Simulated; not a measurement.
# Au3In3La2, r2SCAN: a self-consistent calculation at fixed positions

Program: an electronic-structure code (development build), plane waves with its own PAW datasets. The cell is a crystal's, with a point defect. It was generated, and needn't be a real material.

## Input

Lengths are in Å, energies in eV and positions fractional. Keys for the starting density, mixing and convergence are left out.

```yaml
crystal:
  lattice:
    - [7.653521, -0.022027, 0.003106]
    - [-3.845836, 6.675131, -0.013691]
    - [0.001735, -0.007826, 4.337161]
  atoms:
    - { symbol: Au, position: [0.95833, 0.962056, 0.458474] }
    - { symbol: In, position: [0.237473, 0.013824, 0.979946] }
    - { symbol: In, position: [0.786875, 0.758074, 0.000752] }
    - { symbol: In, position: [0.960812, 0.198931, 0.003879] }
    - { symbol: Au, position: [0.323189, 0.638708, 0.005962] }
    - { symbol: Au, position: [0.658046, 0.34679, 0.01039] }
    - { symbol: La, position: [0.421523, 0.434044, 0.493187] }
    - { symbol: La, position: [0.956775, 0.592254, 0.539758] }
kpoints:
  mp_grid: { grid: [3, 3, 4], shift: [0.5, 0.0, 0.5] }
magnetization:
  spin_polarized: false
scf:
  occupations: { method: fermi_dirac }
  lower_state_search: "off"
hamiltonian:
  pseudopotentials: { kind: paw }
  xc: r2scan
basis:
  ecutwfc: 500
```

## Result

- Free energy: -68858.3339 eV per cell, -8607.2917 eV per atom (its zero depends on the PAW datasets)
- Energy extrapolated to zero smearing: -68858.2580 eV per cell
- Valence electrons: 118
- k-points at the start of the run: 18
- Spin: not polarised

Electrons near each atom are the smooth valence density's integral over a sphere (radii in Å: Au 1.40, In 1.40, La 1.40). The spheres may overlap, only waves up to 11 Å⁻¹ are summed, and the values aren't ionic charges.

| Atom | Electrons |
|---|---|
| Au 1 | 18.12 |
| In 2 | 11.47 |
| In 3 | 11.79 |
| In 4 | 11.45 |
| Au 5 | 17.84 |
| Au 6 | 17.94 |
| La 7 | 8.19 |
| La 8 | 8.26 |

Long-wave Fourier components of the smooth valence density, as its integral over the cell times exp(-iG·r), in electrons:

| h k l | d, Å | Re | Im |
|---|---|---|---|
| 0 1 0 | 6.664 | -3.64 | 3.96 |
| 1 -1 0 | 6.654 | 20.7 | -7.52 |
| 1 0 0 | 6.621 | 14.8 | 4.21 |
| 0 0 1 | 4.337 | 32.0 | -3.10 |
| 1 -2 0 | 3.852 | 28.8 | -10.8 |
| 1 1 0 | 3.833 | 33.9 | 1.55 |
| 2 -1 0 | 3.827 | 27.3 | 12.8 |
| 0 1 -1 | 3.641 | -8.11 | -2.38 |
| 1 -1 1 | 3.638 | -12.7 | -2.37 |
| 1 0 -1 | 3.630 | -17.1 | 0.13 |
| 1 -1 -1 | 3.629 | -16.8 | 5.47 |
| 0 1 1 | 3.629 | -8.89 | -7.25 |
| 1 0 1 | 3.626 | -13.2 | -2.57 |
| 0 2 0 | 3.332 | 3.16 | -1.07 |

This state isn't known to be the ground state.
